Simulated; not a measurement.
# Cr2NbS4, a composed functional: a self-consistent calculation at fixed positions

Program: an electronic-structure code (development build), plane waves with its own PAW datasets. The cell is a crystal's, with a point defect. It was generated, and needn't be a real material.

## Input

Lengths are in Å, energies in eV and positions fractional. Keys for the starting density, mixing and convergence are left out.

```yaml
crystal:
  lattice:
    - [-0.000428, 3.50013, -0.008794]
    - [5.782361, -0.000711, -0.024567]
    - [-2.717267, 1.764856, -5.727247]
  atoms:
    - { symbol: Cr, position: [0.009338, 0.99427, 0.00052] }
    - { symbol: Cr, position: [0.265457, 0.736477, 0.468347] }
    - { symbol: Nb, position: [0.738602, 0.262412, 0.521147] }
    - { symbol: S, position: [0.353488, 0.992151, 0.28059] }
    - { symbol: S, position: [0.634123, 0.018726, 0.731163] }
    - { symbol: S, position: [0.880931, 0.457593, 0.252961] }
    - { symbol: S, position: [0.110027, 0.548296, 0.760768] }
kpoints:
  mp_grid: { grid: [5, 4, 3], shift: [0.5, 0.5, 0.5] }
magnetization:
  spin_polarized: false
scf:
  occupations: { method: fermi_dirac, width: 0.1145 }
  lower_state_search: "off"
hamiltonian:
  pseudopotentials: { kind: paw }
  xc: { exchange: { slater: 0.4, b88: 0.6 }, correlation: pbe }
total_charge: -1
basis:
  ecutwfc: 420
```

## Result

- Free energy: -14728.2895 eV per cell, -2104.0414 eV per atom (its zero depends on the PAW datasets)
- Energy extrapolated to zero smearing: -14728.1151 eV per cell
- Valence electrons: 66
- k-points at the start of the run: 30
- Spin: not polarised

Electrons near each atom are the smooth valence density's integral over a sphere (radii in Å: Cr 1.40, Nb 1.40, S 1.32). The spheres may overlap, only waves up to 11 Å⁻¹ are summed, and the values aren't ionic charges.

| Atom | Electrons |
|---|---|
| Cr 1 | 13.51 |
| Cr 2 | 13.69 |
| Nb 3 | 11.86 |
| S 4 | 5.74 |
| S 5 | 5.62 |
| S 6 | 5.56 |
| S 7 | 5.57 |

Long-wave Fourier components of the smooth valence density, as its integral over the cell times exp(-iG·r), in electrons:

| h k l | d, Å | Re | Im |
|---|---|---|---|
| 0 0 1 | 5.734 | -11.5 | -1.04 |
| 0 1 0 | 5.234 | 10.5 | 2.10 |
| 0 1 -1 | 5.090 | 10.2 | -1.29 |
| 1 0 1 | 3.352 | 8.61 | 1.68 |
| 1 0 0 | 3.343 | 9.21 | -3.02 |
| 0 1 1 | 3.240 | 11.9 | -1.79 |
| 0 1 -2 | 3.139 | 14.2 | 2.77 |
| 1 -1 1 | 2.994 | 20.1 | -0.77 |
| 1 1 0 | 2.993 | 19.8 | -0.43 |
| 0 2 -1 | 2.889 | 20.7 | 0.30 |
| 0 0 2 | 2.867 | 14.4 | 2.58 |
| 1 1 1 | 2.678 | -12.3 | -0.82 |
| 1 -1 0 | 2.669 | -12.3 | -0.52 |
| 1 -1 2 | 2.640 | 1.55 | -2.20 |

This state isn't known to be the ground state.
